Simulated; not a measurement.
# Ge2Cd2P3As, r2SCAN: a self-consistent calculation at fixed positions

Program: an electronic-structure code (development build), plane waves with its own PAW datasets. The cell is a crystal's, with a point defect. It was generated, and needn't be a real material.

## Input

Lengths are in Å, energies in eV and positions fractional. Keys for the starting density, mixing and convergence are left out.

```yaml
crystal:
  lattice:
    - [0.081402, 5.82845, 0.081826]
    - [5.934458, 0.081402, -0.100534]
    - [3.102235, 2.87817, -5.493904]
  atoms:
    - { symbol: Ge, position: [0.509404, 0.510463, 0.980423] }
    - { symbol: Ge, position: [0.244336, 0.747267, 0.49535] }
    - { symbol: Cd, position: [0.99723, 0.990185, 0.001412] }
    - { symbol: Cd, position: [0.734571, 0.243084, 0.516237] }
    - { symbol: P, position: [0.374314, 0.410627, 0.742733] }
    - { symbol: As, position: [0.590211, 0.125305, 0.241521] }
    - { symbol: P, position: [0.890467, 0.844079, 0.738305] }
    - { symbol: P, position: [0.161848, 0.636733, 0.255588] }
kpoints:
  mp_grid: { grid: [4, 4, 4], shift: [0.5, 0.0, 0.0] }
magnetization:
  spin_polarized: false
scf:
  occupations: { method: fermi_dirac }
hamiltonian:
  pseudopotentials: { kind: paw }
  xc: r2scan
total_charge: 2
basis:
  ecutwfc: 500
```

## Result

- Free energy: -32299.3501 eV per cell, -4037.4188 eV per atom (its zero depends on the PAW datasets)
- Energy extrapolated to zero smearing: -32299.2761 eV per cell
- Valence electrons: 96
- k-points at the start of the run: 32
- Spin: not polarised

Electrons near each atom are the smooth valence density's integral over a sphere (radii in Å: Ge 1.40, Cd 1.40, P 1.39, As 1.40). The spheres may overlap, only waves up to 11 Å⁻¹ are summed, and the values aren't ionic charges.

| Atom | Electrons |
|---|---|
| Ge 1 | 12.90 |
| Ge 2 | 13.13 |
| Cd 3 | 18.68 |
| Cd 4 | 18.64 |
| P 5 | 4.36 |
| As 6 | 14.01 |
| P 7 | 4.36 |
| P 8 | 4.33 |

Long-wave Fourier components of the smooth valence density, as its integral over the cell times exp(-iG·r), in electrons:

| h k l | d, Å | Re | Im |
|---|---|---|---|
| 0 0 1 | 5.481 | 0.13 | -6.64 |
| 0 1 1 | 5.293 | -0.14 | -3.11 |
| 1 0 0 | 5.206 | -4.75 | 9.77 |
| 0 1 0 | 5.141 | 11.5 | -8.71 |
| 1 0 1 | 5.084 | 7.79 | 3.77 |
| 1 1 1 | 4.216 | 8.50 | 1.79 |
| 1 -1 0 | 4.098 | -8.81 | -3.99 |
| 1 -1 -1 | 3.354 | 50.0 | -16.4 |
| 1 1 2 | 3.348 | 51.7 | -14.1 |
| 1 1 0 | 3.335 | 47.3 | 19.1 |
| 1 -1 1 | 3.214 | 45.3 | 16.2 |
| 0 1 2 | 3.160 | -5.00 | -0.63 |
| 1 0 -1 | 3.136 | 2.27 | -9.09 |
| 0 1 -1 | 3.063 | 8.76 | 12.6 |

This state isn't known to be the ground state.
